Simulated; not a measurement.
# BaHSiGaCd2Se2, a composed functional: a self-consistent calculation at fixed positions

Program: an electronic-structure code (development build), plane waves with its own PAW datasets. The cell is a stack of two films. It was generated, and needn't be a real material.

## Input

Lengths are in Å, energies in eV and positions fractional. Keys for the starting density, mixing and convergence are left out.

```yaml
crystal:
  lattice:
    - [7.192838, 0.000911, -0.041923]
    - [-0.000602, -4.793215, -0.052122]
    - [-0.03668, 0.068942, 6.085028]
  atoms:
    - { symbol: Ba, position: [0.746773, 0.757211, 0.193045] }
    - { symbol: H, position: [0.421509, 0.62966, 0.193796] }
    - { symbol: Si, position: [0.0795, 0.201223, 0.191244] }
    - { symbol: Ga, position: [0.410353, 0.291049, 0.185888] }
    - { symbol: Cd, position: [0.013214, 0.211073, 0.805537] }
    - { symbol: Cd, position: [0.509302, 0.718797, 0.628979] }
    - { symbol: Se, position: [0.379367, 0.216893, 0.80275] }
    - { symbol: Se, position: [0.885055, 0.710884, 0.632339] }
kpoints:
  mp_grid: { grid: [3, 4, 3], shift: [0.5, 0.5, 0.0] }
magnetization:
  spin_polarized: false
scf:
  occupations: { method: cold, width: 0.0264 }
  lower_state_search: "off"
hamiltonian:
  pseudopotentials: { kind: paw }
  xc: { exchange: { pbe: 0.38, slater: 0.62 }, correlation: pbe }
basis:
  ecutwfc: 420
```

## Result

- Free energy: -37200.0560 eV per cell, -4650.0070 eV per atom (its zero depends on the PAW datasets)
- Energy extrapolated to zero smearing: -37200.0561 eV per cell
- Valence electrons: 100
- k-points at the start of the run: 18
- Spin: not polarised

Electrons near each atom are the smooth valence density's integral over a sphere (radii in Å: Ba 1.40, H 0.66, Si 1.40, Ga 1.40, Cd 1.40, Se 1.40). The spheres may overlap, only waves up to 11 Å⁻¹ are summed, and the values aren't ionic charges.

| Atom | Electrons |
|---|---|
| Ba 1 | 7.42 |
| H 2 | 0.63 |
| Si 3 | 3.10 |
| Ga 4 | 12.25 |
| Cd 5 | 18.83 |
| Cd 6 | 18.64 |
| Se 7 | 14.99 |
| Se 8 | 14.99 |

Long-wave Fourier components of the smooth valence density, as its integral over the cell times exp(-iG·r), in electrons:

| h k l | d, Å | Re | Im |
|---|---|---|---|
| 1 0 0 | 7.192 | -7.93 | -1.26 |
| 0 0 1 | 6.084 | -2.73 | 32.6 |
| 0 1 0 | 4.792 | -2.08 | -5.99 |
| 1 0 -1 | 4.672 | 2.46 | -20.1 |
| 1 0 1 | 4.618 | 5.56 | -1.64 |
| 1 -1 0 | 3.989 | 35.7 | 3.25 |
| 1 1 0 | 3.987 | -24.0 | -8.62 |
| 0 1 -1 | 3.806 | 5.09 | -33.7 |
| 0 1 1 | 3.725 | 5.29 | -26.1 |
| 2 0 0 | 3.596 | 32.7 | 27.8 |
| 1 1 -1 | 3.374 | -19.2 | 12.2 |
| 1 -1 1 | 3.354 | -8.03 | 2.32 |
| 1 -1 -1 | 3.318 | 12.1 | -8.21 |
| 1 1 1 | 3.297 | 19.9 | -0.83 |

This state isn't known to be the ground state.
